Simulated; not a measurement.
# Pb2ORb4, PBE with spin-orbit coupling: a self-consistent calculation at fixed positions

Program: an electronic-structure code (development build), plane waves with its own PAW datasets. The cell is a known structure type with other elements put in, then strained and with its atoms displaced. It was generated, and needn't be a real material.

## Input

Lengths are in Å, energies in eV and positions fractional. Keys for the starting density, mixing and convergence are left out.

```yaml
crystal:
  lattice:
    - [0.046388, 5.566056, 0.017339]
    - [5.556097, 0.046388, 0.024512]
    - [2.762409, 2.778751, -8.866331]
  atoms:
    - { symbol: Pb, position: [0.364581, 0.315265, 0.269557] }
    - { symbol: Pb, position: [0.653957, 0.651482, 0.716047] }
    - { symbol: O, position: [0.994917, 0.975712, 0.986054] }
    - { symbol: Rb, position: [0.144573, 0.207566, 0.663173] }
    - { symbol: Rb, position: [0.823724, 0.827595, 0.31148] }
    - { symbol: Rb, position: [0.498344, 0.011866, 0.981635] }
    - { symbol: Rb, position: [0.016021, 0.516655, 0.973371] }
kpoints:
  mp_grid: { grid: [4, 4, 2], shift: [0.0, 0.5, 0.5] }
magnetization:
  noncollinear: true
  spin_orbit: true
scf:
  occupations: { method: cold, width: 0.0209 }
hamiltonian:
  pseudopotentials: { kind: paw_fr }
  xc: pbe
basis:
  ecutwfc: 420
```

## Result

- Free energy: -37527.9972 eV per cell, -5361.1425 eV per atom (its zero depends on the PAW datasets)
- Energy extrapolated to zero smearing: -37527.9971 eV per cell
- Valence electrons: 70
- k-points at the start of the run: 16
- Spin: spinor wavefunctions, with every site's spin moment under 0.01 μB

Electrons near each atom are the smooth valence density's integral over a sphere (radii in Å: Pb 1.40, O 0.95, Rb 1.40). The spheres may overlap, only waves up to 11 Å⁻¹ are summed, and the values aren't ionic charges.

| Atom | Electrons |
|---|---|
| Pb 1 | 12.05 |
| Pb 2 | 12.07 |
| O 3 | 5.49 |
| Rb 4 | 7.47 |
| Rb 5 | 7.47 |
| Rb 6 | 7.50 |
| Rb 7 | 7.51 |

Long-wave Fourier components of the smooth valence density, as its integral over the cell times exp(-iG·r), in electrons:

| h k l | d, Å | Re | Im |
|---|---|---|---|
| 0 0 1 | 8.887 | 10.4 | 2.03 |
| 1 0 0 | 5.320 | -0.84 | 0.97 |
| 0 1 0 | 5.316 | -0.26 | -0.61 |
| 1 0 1 | 5.302 | -2.50 | 1.73 |
| 0 1 1 | 5.289 | -2.65 | -1.64 |
| 0 0 2 | 4.443 | -9.13 | 1.48 |
| 0 1 -1 | 4.070 | 12.8 | 4.00 |
| 1 0 -1 | 4.069 | 11.1 | -3.20 |
| 1 0 2 | 4.044 | 10.8 | -1.27 |
| 0 1 2 | 4.035 | 8.69 | 3.61 |
| 1 1 1 | 3.965 | 23.5 | 3.81 |
| 1 -1 0 | 3.900 | 23.3 | -1.91 |
| 1 1 0 | 3.635 | -18.0 | 2.07 |
| 1 1 2 | 3.607 | -7.20 | 0.00 |

A later search on this cell and these settings reached a state 2.1 meV per atom lower, so the state above isn't the ground state.
